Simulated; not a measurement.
# GdO4BrBi2, a composed functional: a self-consistent calculation at fixed positions

Program: an electronic-structure code (development build), plane waves with its own PAW datasets. The cell is a known structure type with other elements put in, at an estimated volume. It was generated, and needn't be a real material.

## Input

Lengths are in Å, energies in eV and positions fractional. Keys for the starting density, mixing and convergence are left out.

```yaml
crystal:
  lattice:
    - [3.87983726, 0.0, 0.0]
    - [0.0, 3.87983726, 0.0]
    - [0.0, 0.0, 9.15647949]
  atoms:
    - { symbol: Gd, position: [0.0, 0.0, 0.0] }
    - { symbol: O, position: [0.5, 0.0, 0.846] }
    - { symbol: O, position: [0.0, 0.5, 0.846] }
    - { symbol: O, position: [0.5, 0.0, 0.154] }
    - { symbol: O, position: [0.0, 0.5, 0.154] }
    - { symbol: Br, position: [0.0, 0.0, 0.5] }
    - { symbol: Bi, position: [0.5, 0.5, 0.7271] }
    - { symbol: Bi, position: [0.5, 0.5, 0.2729] }
kpoints:
  mp_grid: { grid: [5, 5, 2], shift: [0.5, 0.5, 0.5] }
magnetization:
  spin_polarized: false
scf:
  occupations: { method: cold, width: 0.0211 }
  lower_state_search: "off"
hamiltonian:
  pseudopotentials: { kind: paw }
  xc: { exchange: { rpbe: 0.45, rpw86: 0.55 }, correlation: lyp }
basis:
  ecutwfc: 420
```

## Result

- Free energy: -39325.2516 eV per cell, -4915.6564 eV per atom (its zero depends on the PAW datasets)
- Energy extrapolated to zero smearing: -39325.2497 eV per cell
- Valence electrons: 79
- k-points at the start of the run: 6
- Spin: not polarised

Electrons near each atom are the smooth valence density's integral over a sphere (radii in Å: Gd 1.40, O 0.95, Br 1.40, Bi 1.40). The spheres may overlap, only waves up to 11 Å⁻¹ are summed, and the values aren't ionic charges.

| Atom | Electrons |
|---|---|
| Gd 1 | 15.86 |
| O 2 | 5.73 |
| O 3 | 5.73 |
| O 4 | 5.73 |
| O 5 | 5.73 |
| Br 6 | 6.11 |
| Bi 7 | 12.74 |
| Bi 8 | 12.74 |

Long-wave Fourier components of the smooth valence density, as its integral over the cell times exp(-iG·r), in electrons:

| h k l | d, Å | Re | Im |
|---|---|---|---|
| 0 0 1 | 9.156 | 19.6 | 0.00 |
| 0 0 2 | 4.578 | -9.90 | 0.00 |
| 0 1 0 | 3.880 | -2.64 | 0.00 |
| 1 0 0 | 3.880 | -2.64 | 0.00 |
| 0 1 1 | 3.572 | 11.0 | 0.00 |
| 0 1 -1 | 3.572 | 11.0 | 0.00 |
| 1 0 1 | 3.572 | 11.0 | 0.00 |
| 1 0 -1 | 3.572 | 11.0 | 0.00 |
| 0 0 3 | 3.052 | -3.45 | 0.00 |
| 0 1 2 | 2.960 | 28.0 | 0.00 |
| 0 1 -2 | 2.960 | 28.0 | 0.00 |
| 1 0 2 | 2.960 | 28.0 | 0.00 |
| 1 0 -2 | 2.960 | 28.0 | 0.00 |
| 1 1 0 | 2.744 | 9.15 | 0.00 |

A later search on this cell and these settings reached a state 16 meV per atom lower, so the state above isn't the ground state.
